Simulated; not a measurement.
# AlB2Fe2, r2SCAN: a self-consistent calculation at fixed positions

Program: an electronic-structure code (development build), plane waves with its own PAW datasets. The cell is disordered. It was generated, and needn't be a real material.

## Input

Lengths are in Å, energies in eV and positions fractional. Keys for the starting density, mixing and convergence are left out.

```yaml
crystal:
  lattice:
    - [3.763427, 0.852027, -0.177171]
    - [-0.661106, 3.367345, 0.524466]
    - [-0.404826, 0.144321, 3.767262]
  atoms:
    - { symbol: Al, position: [0.402517, 0.795343, 0.168349] }
    - { symbol: B, position: [0.969326, 0.18068, 0.186117] }
    - { symbol: B, position: [0.856675, 0.730984, 0.982005] }
    - { symbol: Fe, position: [0.517954, 0.160005, 0.616927] }
    - { symbol: Fe, position: [0.989417, 0.58354, 0.532324] }
kpoints:
  mp_grid: { grid: [5, 5, 5], shift: [0.0, 0.5, 0.0] }
magnetization:
  spin_polarized: false
scf:
  occupations: { method: fermi_dirac }
  lower_state_search: "off"
hamiltonian:
  pseudopotentials: { kind: paw }
  xc: r2scan
basis:
  ecutwfc: 500
```

## Result

- Free energy: -9822.3632 eV per cell, -1964.4726 eV per atom (its zero depends on the PAW datasets)
- Energy extrapolated to zero smearing: -9822.2974 eV per cell
- Valence electrons: 41
- k-points at the start of the run: 63
- Spin: not polarised

Electrons near each atom are the smooth valence density's integral over a sphere (radii in Å: Al 1.40, B 1.15, Fe 1.40). The spheres may overlap, only waves up to 11 Å⁻¹ are summed, and the values aren't ionic charges.

| Atom | Electrons |
|---|---|
| Al 1 | 3.10 |
| B 2 | 2.89 |
| B 3 | 3.30 |
| Fe 4 | 16.15 |
| Fe 5 | 16.55 |

Long-wave Fourier components of the smooth valence density, as its integral over the cell times exp(-iG·r), in electrons:

| h k l | d, Å | Re | Im |
|---|---|---|---|
| 1 0 0 | 3.819 | 2.07 | 3.48 |
| 0 0 1 | 3.668 | -19.0 | 8.77 |
| 0 1 0 | 3.391 | -3.26 | -3.15 |
| 1 0 -1 | 2.867 | -0.47 | 5.29 |
| 0 1 1 | 2.805 | 9.38 | 4.00 |
| 1 1 0 | 2.604 | -14.4 | 13.6 |
| 1 -1 0 | 2.472 | -13.9 | -13.2 |
| 1 0 1 | 2.468 | -2.46 | -6.12 |
| 1 -1 -1 | 2.341 | 6.12 | 16.3 |
| 0 1 -1 | 2.262 | 0.64 | 0.30 |
| 1 1 1 | 2.188 | 3.65 | -14.5 |
| 1 1 -1 | 2.064 | 16.3 | -4.93 |
| 2 0 0 | 1.909 | 15.9 | -0.38 |
| 1 -1 1 | 1.846 | 15.2 | 3.82 |

This state isn't known to be the ground state.
